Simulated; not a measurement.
# SCs2O2, r2SCAN: a self-consistent calculation at fixed positions

Program: an electronic-structure code (development build), plane waves with its own PAW datasets. The cell is a known structure type with other elements put in, at an estimated volume. It was generated, and needn't be a real material.

## Input

Lengths are in Å, energies in eV and positions fractional. Keys for the starting density, mixing and convergence are left out.

```yaml
crystal:
  lattice:
    - [0.0, 4.150439, 0.0]
    - [4.150439, 0.0, 0.0]
    - [2.075219, 2.075219, -6.513661]
  atoms:
    - { symbol: S, position: [0.0, 0.0, 0.0] }
    - { symbol: Cs, position: [0.353, 0.353, 0.294] }
    - { symbol: Cs, position: [0.647, 0.647, 0.706] }
    - { symbol: O, position: [0.5, 0.0, 0.0] }
    - { symbol: O, position: [0.0, 0.5, 0.0] }
kpoints:
  mp_grid: { grid: [5, 5, 3], shift: [0.5, 0.5, 0.0] }
magnetization:
  spin_polarized: false
scf:
  occupations: { method: fermi_dirac }
  lower_state_search: "off"
hamiltonian:
  pseudopotentials: { kind: paw }
  xc: r2scan
basis:
  ecutwfc: 500
```

## Result

- Free energy: -13413.4616 eV per cell, -2682.6923 eV per atom (its zero depends on the PAW datasets)
- Energy extrapolated to zero smearing: -13413.4384 eV per cell
- Valence electrons: 36
- k-points at the start of the run: 24
- Spin: not polarised

Electrons near each atom are the smooth valence density's integral over a sphere (radii in Å: S 1.32, Cs 1.40, O 0.95). The spheres may overlap, only waves up to 11 Å⁻¹ are summed, and the values aren't ionic charges.

| Atom | Electrons |
|---|---|
| S 1 | 5.16 |
| Cs 2 | 6.73 |
| Cs 3 | 6.73 |
| O 4 | 5.58 |
| O 5 | 5.58 |

Long-wave Fourier components of the smooth valence density, as its integral over the cell times exp(-iG·r), in electrons:

| h k l | d, Å | Re | Im |
|---|---|---|---|
| 0 0 1 | 6.514 | 12.9 | 0.00 |
| 0 1 0 | 3.955 | -1.96 | 0.00 |
| 0 1 1 | 3.955 | -1.96 | 0.00 |
| 1 0 0 | 3.955 | -1.96 | 0.00 |
| 1 0 1 | 3.955 | -1.96 | 0.00 |
| 0 0 2 | 3.257 | 6.14 | 0.00 |
| 0 1 2 | 3.000 | 7.95 | 0.00 |
| 0 1 -1 | 3.000 | 7.95 | 0.00 |
| 1 0 2 | 3.000 | 7.95 | 0.00 |
| 1 0 -1 | 3.000 | 7.95 | 0.00 |
| 1 1 1 | 2.935 | -0.72 | 0.00 |
| 1 -1 0 | 2.935 | -0.72 | 0.00 |
| 1 1 0 | 2.676 | -7.62 | 0.00 |
| 1 1 2 | 2.676 | -7.62 | 0.00 |

This state isn't known to be the ground state.
